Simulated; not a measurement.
# Fe2O2Cl2, a composed functional: a self-consistent calculation at fixed positions

Program: an electronic-structure code (development build), plane waves with its own PAW datasets. The cell is disordered. It was generated, and needn't be a real material.

## Input

Lengths are in Å, energies in eV and positions fractional. Keys for the starting density, mixing and convergence are left out.

```yaml
crystal:
  lattice:
    - [4.287961, -0.14125, -0.09194]
    - [0.665651, 4.713629, -0.250237]
    - [-0.574292, 0.036041, 5.351211]
  atoms:
    - { symbol: Fe, position: [0.018974, 0.153709, 0.272705] }
    - { symbol: Fe, position: [0.430362, 0.062441, 0.84776] }
    - { symbol: O, position: [0.897197, 0.853067, 0.611669] }
    - { symbol: O, position: [0.494801, 0.54466, 0.689852] }
    - { symbol: Cl, position: [0.482296, 0.56451, 0.255115] }
    - { symbol: Cl, position: [0.931103, 0.637548, 0.987736] }
kpoints:
  mp_grid: { grid: [4, 4, 4], shift: [0.5, 0.0, 0.0] }
magnetization:
  spin_polarized: false
scf:
  occupations: { method: gaussian, width: 0.1733 }
  lower_state_search: "off"
hamiltonian:
  pseudopotentials: { kind: paw }
  xc: { exchange: r2scan, correlation: pbe }
basis:
  ecutwfc: 500
```

## Result

- Free energy: -12257.9385 eV per cell, -2042.9898 eV per atom (its zero depends on the PAW datasets)
- Energy extrapolated to zero smearing: -12257.9026 eV per cell
- Valence electrons: 58
- k-points at the start of the run: 32
- Spin: not polarised

Electrons near each atom are the smooth valence density's integral over a sphere (radii in Å: Fe 1.40, O 0.95, Cl 1.28). The spheres may overlap, only waves up to 11 Å⁻¹ are summed, and the values aren't ionic charges.

| Atom | Electrons |
|---|---|
| Fe 1 | 14.68 |
| Fe 2 | 14.63 |
| O 3 | 5.32 |
| O 4 | 5.29 |
| Cl 5 | 6.08 |
| Cl 6 | 6.08 |

Long-wave Fourier components of the smooth valence density, as its integral over the cell times exp(-iG·r), in electrons:

| h k l | d, Å | Re | Im |
|---|---|---|---|
| 0 0 1 | 5.332 | 5.10 | 1.21 |
| 0 1 0 | 4.734 | 10.1 | -4.47 |
| 1 0 0 | 4.234 | -0.26 | -2.61 |
| 0 1 -1 | 3.626 | 10.9 | -5.31 |
| 1 0 -1 | 3.533 | -5.90 | 15.3 |
| 0 1 1 | 3.460 | -5.97 | 1.84 |
| 1 1 0 | 3.328 | -1.50 | -6.92 |
| 1 0 1 | 3.134 | -4.82 | -21.2 |
| 1 -1 0 | 3.008 | 10.3 | -1.34 |
| 1 1 -1 | 3.003 | 0.38 | 13.6 |
| 1 -1 -1 | 2.686 | -25.8 | 1.42 |
| 1 1 1 | 2.672 | -22.4 | -13.2 |
| 0 0 2 | 2.666 | -16.1 | 6.58 |
| 1 -1 1 | 2.558 | 4.99 | -16.7 |

This state isn't known to be the ground state.
